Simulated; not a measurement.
# Ti3O12Ca4, PBEsol +U: a self-consistent calculation at fixed positions

Program: an electronic-structure code (development build), plane waves with its own PAW datasets. The cell is a crystal's, with a point defect. It was generated, and needn't be a real material.

## Input

Lengths are in Å, energies in eV and positions fractional. Keys for the starting density, mixing and convergence are left out.

```yaml
crystal:
  lattice:
    - [3.83625241, 3.83625241, 0.0]
    - [-3.83625241, 3.83625241, 0.0]
    - [0.0, 0.0, 7.67250481]
  atoms:
    - { symbol: Ti, position: [0.0, 0.0, 0.507936588] }
    - { symbol: Ti, position: [0.492063412, 0.492063412, 0.0] }
    - { symbol: Ti, position: [0.5, 0.5, 0.5] }
    - { symbol: O, position: [0.260995102, 0.739004898, 0.0] }
    - { symbol: O, position: [0.25, 0.75, 0.5] }
    - { symbol: O, position: [0.739004898, 0.260995102, 0.0] }
    - { symbol: O, position: [0.75, 0.25, 0.5] }
    - { symbol: O, position: [0.260995102, 0.260995102, 0.0] }
    - { symbol: O, position: [0.25, 0.25, 0.5] }
    - { symbol: O, position: [0.739004898, 0.739004898, 0.0] }
    - { symbol: O, position: [0.75, 0.75, 0.5] }
    - { symbol: O, position: [0.0, 0.0, 0.260995102] }
    - { symbol: O, position: [0.0, 0.0, 0.739004898] }
    - { symbol: O, position: [0.5, 0.5, 0.25] }
    - { symbol: O, position: [0.5, 0.5, 0.75] }
    - { symbol: Ca, position: [0.5, 0.0, 0.25] }
    - { symbol: Ca, position: [0.5, 0.0, 0.75] }
    - { symbol: Ca, position: [0.0, 0.5, 0.25] }
    - { symbol: Ca, position: [0.0, 0.5, 0.75] }
kpoints:
  mp_grid: { grid: [4, 4, 3], shift: [0.5, 0.5, 0.0] }
magnetization:
  spin_polarized: true
  initial_magnetization: 2.0
scf:
  occupations: { method: fermi_dirac, width: 0.0604 }
hamiltonian:
  pseudopotentials: { kind: paw }
  xc: pbesol
  hubbard:
    projectors: all-electron-ortho-atomic
    sites: [{ species: O, l: p, u_eff: 8.09 }]
basis:
  ecutwfc: 420
total_charge: -2
```

## Result

- Free energy: -21294.0981 eV per cell, -1120.7420 eV per atom (its zero depends on the PAW datasets)
- Energy extrapolated to zero smearing: -21294.0981 eV per cell
- Valence electrons: 150
- k-points at the start of the run: 16
- Spin: collinear
- Total spin moment of the cell: about 2.0 μB

Electrons near each atom are the smooth valence density's integral over a sphere (radii in Å: Ti 1.40, O 0.95, Ca 1.40). The spheres may overlap, only waves up to 11 Å⁻¹ are summed, and the values aren't ionic charges. The spin moments are the program's own, from other spheres that don't overlap.

| Atom | Electrons | Spin moment, μB |
|---|---|---|
| Ti 1 | 12.76 | 0.00 |
| Ti 2 | 13.02 | -0.15 |
| Ti 3 | 12.34 | 0.00 |
| O 4 | 5.65 | 0.48 |
| O 5 | 5.88 | 0.00 |
| O 6 | 5.65 | 0.48 |
| O 7 | 5.88 | 0.00 |
| O 8 | 5.77 | 0.14 |
| O 9 | 5.88 | 0.00 |
| O 10 | 5.54 | 0.73 |
| O 11 | 5.88 | 0.00 |
| O 12 | 5.75 | 0.03 |
| O 13 | 5.80 | 0.02 |
| O 14 | 5.88 | 0.00 |
| O 15 | 5.88 | 0.00 |
| Ca 16 | 8.34 | -0.01 |
| Ca 17 | 8.34 | -0.01 |
| Ca 18 | 8.34 | -0.01 |
| Ca 19 | 8.34 | -0.01 |

Long-wave Fourier components of the smooth valence density, as its integral over the cell times exp(-iG·r), in electrons:

| h k l | d, Å | Re | Im |
|---|---|---|---|
| 0 0 1 | 7.673 | -11.5 | 0.48 |
| 0 1 0 | 5.425 | -11.1 | -0.65 |
| 1 0 0 | 5.425 | -11.1 | -0.65 |
| 0 1 1 | 4.430 | -11.2 | -0.24 |
| 0 1 -1 | 4.430 | -11.2 | -1.04 |
| 1 0 1 | 4.430 | -11.2 | -0.24 |
| 1 0 -1 | 4.430 | -11.2 | -1.04 |
| 1 1 0 | 3.836 | 19.5 | 0.83 |
| 1 -1 0 | 3.836 | 19.6 | 0.00 |
| 0 0 2 | 3.836 | 18.9 | -0.83 |
| 1 1 1 | 3.431 | -8.37 | 1.15 |
| 1 1 -1 | 3.431 | -8.36 | 0.41 |
| 1 -1 1 | 3.431 | -8.33 | 0.37 |
| 1 -1 -1 | 3.431 | -8.33 | -0.37 |

This state isn't known to be the ground state.
